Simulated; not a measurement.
# F4S2Tb3, a composed functional: a self-consistent calculation at fixed positions

Program: an electronic-structure code (development build), plane waves with its own PAW datasets. The cell is disordered. It was generated, and needn't be a real material.

## Input

Lengths are in Å, energies in eV and positions fractional. Keys for the starting density, mixing and convergence are left out.

```yaml
crystal:
  lattice:
    - [5.94721, 0.350069, -0.046811]
    - [0.362679, 5.432306, -0.886653]
    - [-1.10914, -0.217658, 4.80296]
  atoms:
    - { symbol: F, position: [0.036572, 0.06799, 0.633131] }
    - { symbol: F, position: [0.052144, 0.647711, 0.337775] }
    - { symbol: F, position: [0.930713, 0.942185, 0.850229] }
    - { symbol: F, position: [0.475203, 0.762904, 0.831395] }
    - { symbol: S, position: [0.302097, 0.582129, 0.131474] }
    - { symbol: S, position: [0.925597, 0.179893, 0.206658] }
    - { symbol: Tb, position: [0.326146, 0.341305, 0.581541] }
    - { symbol: Tb, position: [0.667269, 0.872755, 0.36162] }
    - { symbol: Tb, position: [0.854871, 0.496524, 0.824706] }
kpoints:
  mp_grid: { grid: [3, 4, 4], shift: [0.0, 0.0, 0.5] }
magnetization:
  spin_polarized: false
scf:
  occupations: { method: cold, width: 0.0624 }
  lower_state_search: "off"
hamiltonian:
  pseudopotentials: { kind: paw }
  xc: { exchange: { rpbe: 0.28, b88: 0.72 }, correlation: vwn5 }
total_charge: -2
basis:
  ecutwfc: 420
```

## Result

- Free energy: -35220.4633 eV per cell, -3913.3848 eV per atom (its zero depends on the PAW datasets)
- Energy extrapolated to zero smearing: -35220.4542 eV per cell
- Valence electrons: 99
- k-points at the start of the run: 24
- Spin: not polarised

Electrons near each atom are the smooth valence density's integral over a sphere (radii in Å: F 0.96, S 1.32, Tb 1.40). The spheres may overlap, only waves up to 11 Å⁻¹ are summed, and the values aren't ionic charges.

| Atom | Electrons |
|---|---|
| F 1 | 6.84 |
| F 2 | 6.82 |
| F 3 | 6.85 |
| F 4 | 6.75 |
| S 5 | 5.70 |
| S 6 | 5.63 |
| Tb 7 | 17.14 |
| Tb 8 | 17.11 |
| Tb 9 | 17.12 |

Long-wave Fourier components of the smooth valence density, as its integral over the cell times exp(-iG·r), in electrons:

| h k l | d, Å | Re | Im |
|---|---|---|---|
| 1 0 0 | 5.774 | 9.35 | 8.18 |
| 0 1 0 | 5.371 | -6.93 | 6.93 |
| 0 0 1 | 4.707 | -12.6 | 11.8 |
| 1 0 -1 | 4.105 | 4.77 | 2.85 |
| 1 1 0 | 4.096 | -15.1 | 4.98 |
| 0 1 -1 | 3.935 | -16.7 | 17.8 |
| 1 -1 0 | 3.787 | 13.5 | 15.3 |
| 1 1 -1 | 3.682 | -1.68 | -20.8 |
| 1 0 1 | 3.316 | 8.70 | 14.0 |
| 0 1 1 | 3.244 | 4.30 | -1.98 |
| 1 -1 -1 | 2.958 | -26.7 | -14.1 |
| 1 -1 1 | 2.943 | -2.16 | 2.13 |
| 2 0 0 | 2.887 | 1.91 | 14.1 |
| 2 0 -1 | 2.736 | 29.6 | 5.26 |

A later search on this cell and these settings reached a state 2.4 meV per atom lower, so the state above isn't the ground state.
